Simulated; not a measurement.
# V2Cl4CdMnSe2, r2SCAN +U: a self-consistent calculation at fixed positions

Program: an electronic-structure code (development build), plane waves with its own PAW datasets. The cell is a stack of two films. It was generated, and needn't be a real material.

## Input

Lengths are in Å, energies in eV and positions fractional. Keys for the starting density, mixing and convergence are left out.

```yaml
crystal:
  lattice:
    - [3.693287, -0.117297, 0.005469]
    - [0.204466, -6.459024, -0.016163]
    - [0.014664, 0.024859, 9.870451]
  atoms:
    - { symbol: V, position: [0.652673, 0.878431, 0.150905], spin: 2.0 }
    - { symbol: V, position: [0.151007, 0.883282, 0.462073], spin: 2.0 }
    - { symbol: Cl, position: [0.153006, 0.133446, 0.247614] }
    - { symbol: Cl, position: [0.6236, 0.138769, 0.563111] }
    - { symbol: Cl, position: [0.169549, 0.639037, 0.050648] }
    - { symbol: Cl, position: [0.653378, 0.633877, 0.363639] }
    - { symbol: Cd, position: [0.355997, 0.180155, 0.79116] }
    - { symbol: Mn, position: [0.350613, 0.688596, 0.791294], spin: 4.5 }
    - { symbol: Se, position: [0.854772, 0.430196, 0.906628] }
    - { symbol: Se, position: [0.862733, 0.937176, 0.676173] }
kpoints:
  mp_grid: { grid: [5, 3, 2], shift: [0.5, 0.5, 0.5] }
magnetization:
  spin_polarized: true
scf:
  occupations: { method: fermi_dirac }
hamiltonian:
  pseudopotentials: { kind: paw }
  xc: r2scan
  hubbard:
    projectors: all-electron-ortho-atomic
    sites:
      - { species: Mn, l: d, u: 3.56, j: 0.43 }
      - { species: V, l: d, u: 2.94, j: 0.56 }
basis:
  ecutwfc: 500
```

## Result

- Free energy: -33296.2564 eV per cell, -3329.6256 eV per atom (its zero depends on the PAW datasets)
- Energy extrapolated to zero smearing: -33296.2282 eV per cell
- Valence electrons: 121
- k-points at the start of the run: 15
- Spin: collinear
- Total spin moment of the cell: about -1.0 μB

Electrons near each atom are the smooth valence density's integral over a sphere (radii in Å: V 1.40, Cl 1.28, Cd 1.40, Mn 1.40, Se 1.40). The spheres may overlap, only waves up to 11 Å⁻¹ are summed, and the values aren't ionic charges. The spin moments are the program's own, from other spheres that don't overlap.

| Atom | Electrons | Spin moment, μB |
|---|---|---|
| V 1 | 11.64 | -2.65 |
| V 2 | 11.85 | -2.37 |
| Cl 3 | 6.23 | -0.02 |
| Cl 4 | 6.74 | 0.08 |
| Cl 5 | 6.37 | 0.01 |
| Cl 6 | 6.23 | 0.00 |
| Cd 7 | 18.86 | -0.01 |
| Mn 8 | 13.84 | 4.52 |
| Se 9 | 15.20 | 0.02 |
| Se 10 | 15.96 | 0.06 |

Long-wave Fourier components of the smooth valence density, as its integral over the cell times exp(-iG·r), in electrons:

| h k l | d, Å | Re | Im |
|---|---|---|---|
| 0 0 1 | 9.870 | 5.81 | 30.6 |
| 0 1 0 | 6.449 | 19.5 | 11.2 |
| 0 1 -1 | 5.412 | -35.1 | -6.06 |
| 0 1 1 | 5.386 | -11.4 | -5.67 |
| 0 0 2 | 4.935 | -20.8 | 9.43 |
| 0 1 -2 | 3.929 | -22.2 | 30.4 |
| 0 1 2 | 3.910 | -2.12 | -20.6 |
| 1 0 0 | 3.688 | -1.45 | -2.95 |
| 1 0 1 | 3.458 | 4.23 | -1.78 |
| 1 0 -1 | 3.451 | -11.1 | 5.12 |
| 1 1 0 | 3.292 | -2.32 | -0.20 |
| 0 0 3 | 3.290 | -19.7 | -14.8 |
| 0 2 0 | 3.225 | -2.36 | 0.95 |
| 1 1 1 | 3.123 | -25.4 | -4.16 |

This state isn't known to be the ground state.
